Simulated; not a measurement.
# Br4, a composed functional: a self-consistent calculation at fixed positions

Program: an electronic-structure code (development build), plane waves with its own PAW datasets. The cell matches entry 9013116 of the Crystallography Open Database, at 0.998 times its volume per atom.

## Input

Lengths are in Å, energies in eV and positions fractional. Keys for the starting density, mixing and convergence are left out.

```yaml
crystal:
  lattice:
    - [3.281661, 2.232581, 0.0]
    - [3.281661, -2.232581, 0.0]
    - [0.0, 0.0, -8.688665]
  atoms:
    - { symbol: Br, position: [0.139, 0.861, 0.8886] }
    - { symbol: Br, position: [0.361, 0.639, 0.3886] }
    - { symbol: Br, position: [0.861, 0.139, 0.1114] }
    - { symbol: Br, position: [0.639, 0.361, 0.6114] }
kpoints:
  mp_grid: { grid: [5, 5, 2], shift: [0.5, 0.5, 0.5] }
magnetization:
  spin_polarized: false
scf:
  occupations: { method: fermi_dirac }
  lower_state_search: "off"
hamiltonian:
  pseudopotentials: { kind: paw }
  xc: { exchange: { rpw86: 0.65, slater: 0.35 }, correlation: lda }
basis:
  ecutwfc: 420
```

## Result

- Free energy: -11200.5043 eV per cell, -2800.1261 eV per atom (its zero depends on the PAW datasets)
- Energy extrapolated to zero smearing: -11200.5042 eV per cell
- Valence electrons: 28
- k-points at the start of the run: 9
- Spin: not polarised

Electrons near each atom are the smooth valence density's integral over a sphere (radii in Å: Br 1.40). The spheres may overlap, only waves up to 11 Å⁻¹ are summed, and the values aren't ionic charges.

| Atom | Electrons |
|---|---|
| Br 1 | 6.01 |
| Br 2 | 6.01 |
| Br 3 | 6.01 |
| Br 4 | 6.01 |

Long-wave Fourier components of the smooth valence density, as its integral over the cell times exp(-iG·r), in electrons:

| h k l | d, Å | Re | Im |
|---|---|---|---|
| 0 0 2 | 4.344 | 3.11 | 0.00 |
| 0 1 1 | 3.398 | 6.60 | 0.00 |
| 0 1 -1 | 3.398 | 6.60 | 0.00 |
| 1 0 1 | 3.398 | 6.60 | 0.00 |
| 1 0 -1 | 3.398 | 6.60 | 0.00 |
| 1 1 0 | 3.282 | 12.6 | 0.00 |
| 0 1 2 | 2.813 | -7.52 | 0.00 |
| 0 1 -2 | 2.813 | 7.52 | 0.00 |
| 1 0 2 | 2.813 | 7.52 | 0.00 |
| 1 0 -2 | 2.813 | -7.52 | 0.00 |
| 1 1 2 | 2.619 | 1.50 | 0.00 |
| 1 1 -2 | 2.619 | 1.50 | 0.00 |
| 0 1 3 | 2.279 | -2.21 | 0.00 |
| 0 1 -3 | 2.279 | -2.21 | 0.00 |

This state isn't known to be the ground state.
